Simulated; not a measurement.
# H2Al2B2, r2SCAN: a self-consistent calculation at fixed positions

Program: an electronic-structure code (development build), plane waves with its own PAW datasets. The cell is a known structure type with other elements put in, then strained and with its atoms displaced. It was generated, and needn't be a real material.

## Input

Lengths are in Å, energies in eV and positions fractional. Keys for the starting density, mixing and convergence are left out.

```yaml
crystal:
  lattice:
    - [2.844951, 0.048321, -0.010583]
    - [1.317536, -6.136023, -0.052441]
    - [0.010253, -0.021036, -2.852623]
  atoms:
    - { symbol: H, position: [0.905315, 0.175907, 0.712231] }
    - { symbol: H, position: [0.161292, 0.830113, 0.22746] }
    - { symbol: Al, position: [0.277493, 0.384993, 0.315363] }
    - { symbol: Al, position: [0.714647, 0.602658, 0.835453] }
    - { symbol: B, position: [0.433252, 0.092147, 0.263033] }
    - { symbol: B, position: [0.566083, 0.927725, 0.73] }
kpoints:
  mp_grid: { grid: [6, 3, 6], shift: [0.5, 0.0, 0.0] }
magnetization:
  spin_polarized: false
scf:
  occupations: { method: fermi_dirac }
  lower_state_search: "off"
hamiltonian:
  pseudopotentials: { kind: paw }
  xc: r2scan
basis:
  ecutwfc: 500
```

## Result

- Free energy: -1418.5438 eV per cell, -236.4240 eV per atom (its zero depends on the PAW datasets)
- Energy extrapolated to zero smearing: -1418.5166 eV per cell
- Valence electrons: 14
- k-points at the start of the run: 54
- Spin: not polarised

Electrons near each atom are the smooth valence density's integral over a sphere (radii in Å: H 0.66, Al 1.40, B 1.15). The spheres may overlap, only waves up to 11 Å⁻¹ are summed, and the values aren't ionic charges.

| Atom | Electrons |
|---|---|
| H 1 | 0.53 |
| H 2 | 0.52 |
| Al 3 | 3.03 |
| Al 4 | 2.79 |
| B 5 | 3.12 |
| B 6 | 2.96 |

Long-wave Fourier components of the smooth valence density, as its integral over the cell times exp(-iG·r), in electrons:

| h k l | d, Å | Re | Im |
|---|---|---|---|
| 0 1 0 | 6.157 | 1.93 | -0.42 |
| 0 2 0 | 3.079 | 0.92 | -0.14 |
| 0 0 1 | 2.852 | -0.29 | -0.09 |
| 1 0 0 | 2.792 | -1.74 | -0.19 |
| 1 1 0 | 2.750 | -1.85 | -0.09 |
| 0 1 1 | 2.603 | -0.73 | 0.33 |
| 0 1 -1 | 2.573 | 0.13 | 0.27 |
| 1 -1 0 | 2.376 | -1.25 | -0.04 |
| 1 2 0 | 2.301 | -1.12 | 0.18 |
| 0 2 1 | 2.108 | -0.51 | 0.33 |
| 0 2 -1 | 2.077 | 0.35 | 0.17 |
| 0 3 0 | 2.052 | -1.12 | 0.02 |
| 1 0 1 | 1.999 | -0.67 | -0.09 |
| 1 0 -1 | 1.991 | 0.82 | -0.39 |

This state isn't known to be the ground state.
